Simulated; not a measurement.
# Ta2S4Sn2, PBE: a self-consistent calculation at fixed positions

Program: an electronic-structure code (development build), plane waves with its own PAW datasets. The cell matches entry 1537225 of the Crystallography Open Database, at 0.989 times its volume per atom.

## Input

Lengths are in Å, energies in eV and positions fractional. Keys for the starting density, mixing and convergence are left out.

```yaml
crystal:
  lattice:
    - [1.6463, 2.851471, 0.0]
    - [-1.6463, 2.851471, 0.0]
    - [0.0, 0.0, 17.365406]
  atoms:
    - { symbol: Ta, position: [0.3333, 0.3334, 0.25] }
    - { symbol: Ta, position: [0.6666, 0.6667, 0.75] }
    - { symbol: S, position: [0.0, 0.0, 0.1606] }
    - { symbol: S, position: [0.0, 0.0, 0.6606] }
    - { symbol: S, position: [0.0, 0.0, 0.3394] }
    - { symbol: S, position: [0.0, 0.0, 0.8394] }
    - { symbol: Sn, position: [0.0, 0.0, 0.0] }
    - { symbol: Sn, position: [0.0, 0.0, 0.5] }
kpoints:
  mp_grid: { grid: [6, 6, 1], shift: [0.0, 0.0, 0.5] }
magnetization:
  spin_polarized: false
scf:
  occupations: { method: cold, width: 0.1942 }
  lower_state_search: "off"
hamiltonian:
  pseudopotentials: { kind: paw }
  xc: pbe
basis:
  ecutwfc: 420
```

## Result

- Free energy: -35528.0363 eV per cell, -4441.0045 eV per atom (its zero depends on the PAW datasets)
- Energy extrapolated to zero smearing: -35528.0371 eV per cell
- Valence electrons: 78
- k-points at the start of the run: 13
- Spin: not polarised

Electrons near each atom are the smooth valence density's integral over a sphere (radii in Å: Ta 1.40, S 1.32, Sn 1.40). The spheres may overlap, only waves up to 11 Å⁻¹ are summed, and the values aren't ionic charges.

| Atom | Electrons |
|---|---|
| Ta 1 | 11.45 |
| Ta 2 | 11.45 |
| S 3 | 5.57 |
| S 4 | 5.57 |
| S 5 | 5.57 |
| S 6 | 5.57 |
| Sn 7 | 12.10 |
| Sn 8 | 12.10 |

Long-wave Fourier components of the smooth valence density, as its integral over the cell times exp(-iG·r), in electrons:

| h k l | d, Å | Re | Im |
|---|---|---|---|
| 0 0 2 | 8.683 | -7.32 | 0.00 |
| 0 0 4 | 4.341 | 28.9 | 0.00 |
| 0 0 6 | 2.894 | 13.1 | 0.00 |
| 0 1 0 | 2.852 | 18.9 | 0.00 |
| 1 0 0 | 2.852 | 18.9 | 0.00 |
| 1 1 0 | 2.852 | 18.9 | 0.00 |
| 0 1 1 | 2.814 | -10.5 | 0.00 |
| 0 1 -1 | 2.814 | 10.5 | 0.00 |
| 1 0 1 | 2.814 | -10.5 | 0.00 |
| 1 0 -1 | 2.814 | 10.5 | 0.00 |
| 1 1 1 | 2.814 | 10.5 | 0.00 |
| 1 1 -1 | 2.814 | -10.5 | 0.00 |
| 0 1 2 | 2.709 | 16.8 | 0.00 |
| 0 1 -2 | 2.709 | 16.8 | 0.00 |

This state isn't known to be the ground state.
